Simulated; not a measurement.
# Ca7S7, r2SCAN: a self-consistent calculation at fixed positions

Program: an electronic-structure code (development build), plane waves with its own PAW datasets. The cell is a slab in vacuum. It was generated, and needn't be a real material.

## Input

Lengths are in Å, energies in eV and positions fractional. Keys for the starting density, mixing and convergence are left out.

```yaml
crystal:
  lattice:
    - [4.118968, 0.0, 0.0]
    - [2.048455, -3.598551, 0.0]
    - [0.0, 0.0, 38.34249891]
  atoms:
    - { symbol: Ca, position: [0.175267, 0.206255, 0.2675953] }
    - { symbol: Ca, position: [0.609137, 0.630206, 0.35365555] }
    - { symbol: Ca, position: [0.93679, 0.024967, 0.44106079] }
    - { symbol: Ca, position: [0.252032, 0.309361, 0.52618655] }
    - { symbol: Ca, position: [0.610944, 0.681054, 0.60894641] }
    - { symbol: Ca, position: [0.889409, 0.058467, 0.69589432] }
    - { symbol: Ca, position: [0.221771, 0.340865, 0.77831388] }
    - { symbol: S, position: [0.645242, 0.555081, 0.22168613] }
    - { symbol: S, position: [0.95347, 0.92238, 0.31002765] }
    - { symbol: S, position: [0.146341, 0.341863, 0.39958453] }
    - { symbol: S, position: [0.570832, 0.592126, 0.47939241] }
    - { symbol: S, position: [0.869788, 0.038847, 0.56785277] }
    - { symbol: S, position: [0.194016, 0.346113, 0.65195313] }
    - { symbol: S, position: [0.547225, 0.763786, 0.73652793] }
kpoints:
  mp_grid: { grid: [5, 5, 1], shift: [0.0, 0.0, 0.0] }
magnetization:
  spin_polarized: false
scf:
  occupations: { method: fermi_dirac }
  lower_state_search: "off"
hamiltonian:
  pseudopotentials: { kind: paw }
  xc: r2scan
efield:
  axis: 3
  dipole_correction: true
  amplitude: 0.277
basis:
  ecutwfc: 500
```

## Result

- Free energy: -19119.7227 eV per cell, -1365.6945 eV per atom (its zero depends on the PAW datasets)
- Energy extrapolated to zero smearing: -19119.6290 eV per cell
- Valence electrons: 112
- k-points at the start of the run: 13
- Spin: not polarised

Electrons near each atom are the smooth valence density's integral over a sphere (radii in Å: Ca 1.40, S 1.32). The spheres may overlap, only waves up to 11 Å⁻¹ are summed, and the values aren't ionic charges.

| Atom | Electrons |
|---|---|
| Ca 1 | 8.52 |
| Ca 2 | 8.40 |
| Ca 3 | 8.57 |
| Ca 4 | 8.39 |
| Ca 5 | 8.44 |
| Ca 6 | 8.42 |
| Ca 7 | 8.35 |
| S 8 | 5.03 |
| S 9 | 5.43 |
| S 10 | 5.44 |
| S 11 | 5.42 |
| S 12 | 5.43 |
| S 13 | 5.40 |
| S 14 | 5.42 |

Long-wave Fourier components of the smooth valence density, as its integral over the cell times exp(-iG·r), in electrons:

| h k l | d, Å | Re | Im |
|---|---|---|---|
| 0 0 1 | 38.343 | -56.7 | 3.19 |
| 0 0 2 | 19.171 | -16.7 | 0.75 |
| 0 0 3 | 12.781 | 11.1 | -2.07 |
| 0 0 4 | 9.586 | 13.9 | -1.66 |
| 0 0 5 | 7.668 | -0.17 | 0.39 |
| 0 0 6 | 6.390 | -10.0 | 3.20 |
| 0 0 7 | 5.478 | -2.05 | -0.50 |
| 0 0 8 | 4.793 | 2.39 | -1.09 |
| 0 0 9 | 4.260 | 5.81 | -3.87 |
| 0 0 10 | 3.834 | -1.50 | 1.01 |
| 0 1 0 | 3.599 | -1.95 | -8.77 |
| 0 1 1 | 3.583 | 1.51 | 3.81 |
| 0 1 -1 | 3.583 | -3.16 | 0.72 |
| 1 0 0 | 3.580 | 5.54 | -0.81 |

This state isn't known to be the ground state.
